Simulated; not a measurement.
# Mn2Fe4Si2, PBE: a self-consistent calculation at fixed positions

Program: an electronic-structure code (development build), plane waves with its own PAW datasets. The cell is disordered. It was generated, and needn't be a real material.

## Input

Lengths are in Å, energies in eV and positions fractional. Keys for the starting density, mixing and convergence are left out.

```yaml
crystal:
  lattice:
    - [4.386205, 0.529717, -0.852971]
    - [-0.116497, 5.260246, 0.428036]
    - [0.523783, -0.072415, 4.213498]
  atoms:
    - { symbol: Mn, position: [0.786345, 0.964772, 0.463639] }
    - { symbol: Mn, position: [0.19839, 0.564789, 0.835892] }
    - { symbol: Fe, position: [0.513875, 0.198662, 0.030411] }
    - { symbol: Fe, position: [0.993227, 0.548711, 0.32799] }
    - { symbol: Fe, position: [0.012172, 0.145977, 0.918442] }
    - { symbol: Fe, position: [0.683518, 0.671787, 0.87757] }
    - { symbol: Si, position: [0.279556, 0.938788, 0.358526] }
    - { symbol: Si, position: [0.56571, 0.407867, 0.479887] }
kpoints:
  mp_grid: { grid: [4, 4, 4], shift: [0.0, 0.0, 0.5] }
magnetization:
  spin_polarized: false
scf:
  occupations: { method: fermi_dirac }
  lower_state_search: "off"
hamiltonian:
  pseudopotentials: { kind: paw }
  xc: pbe
basis:
  ecutwfc: 420
```

## Result

- Free energy: -26988.6820 eV per cell, -3373.5852 eV per atom (its zero depends on the PAW datasets)
- Energy extrapolated to zero smearing: -26988.4576 eV per cell
- Valence electrons: 102
- k-points at the start of the run: 32
- Spin: not polarised

Electrons near each atom are the smooth valence density's integral over a sphere (radii in Å: Mn 1.40, Fe 1.40, Si 1.40). The spheres may overlap, only waves up to 11 Å⁻¹ are summed, and the values aren't ionic charges.

| Atom | Electrons |
|---|---|
| Mn 1 | 15.10 |
| Mn 2 | 15.06 |
| Fe 3 | 16.32 |
| Fe 4 | 16.19 |
| Fe 5 | 15.96 |
| Fe 6 | 16.06 |
| Si 7 | 3.74 |
| Si 8 | 3.84 |

Long-wave Fourier components of the smooth valence density, as the integral over the cell of the density times exp(-iG·r), in electrons:

| h k l | d, Å | Re | Im |
|---|---|---|---|
| 0 1 0 | 5.250 | -6.10 | -0.33 |
| 1 0 0 | 4.472 | 12.4 | 12.2 |
| 0 0 1 | 4.227 | 19.0 | 7.34 |
| 1 1 0 | 3.557 | -13.0 | 16.7 |
| 0 1 1 | 3.405 | -8.56 | -16.7 |
| 1 -1 0 | 3.270 | 1.42 | 8.64 |
| 1 0 -1 | 3.194 | -13.5 | -4.51 |
| 0 1 -1 | 3.190 | 0.75 | -10.4 |
| 1 0 1 | 2.963 | -5.68 | -10.2 |
| 1 1 -1 | 2.741 | -5.89 | -17.7 |
| 1 -1 -1 | 2.716 | 20.3 | -19.9 |
| 1 1 1 | 2.702 | 10.4 | -0.79 |
| 0 2 0 | 2.625 | 7.63 | -33.1 |
| 1 -1 1 | 2.473 | -5.84 | 8.22 |

This state isn't known to be the ground state. Spin polarisation was switched off, and a magnetic state may lie much lower.
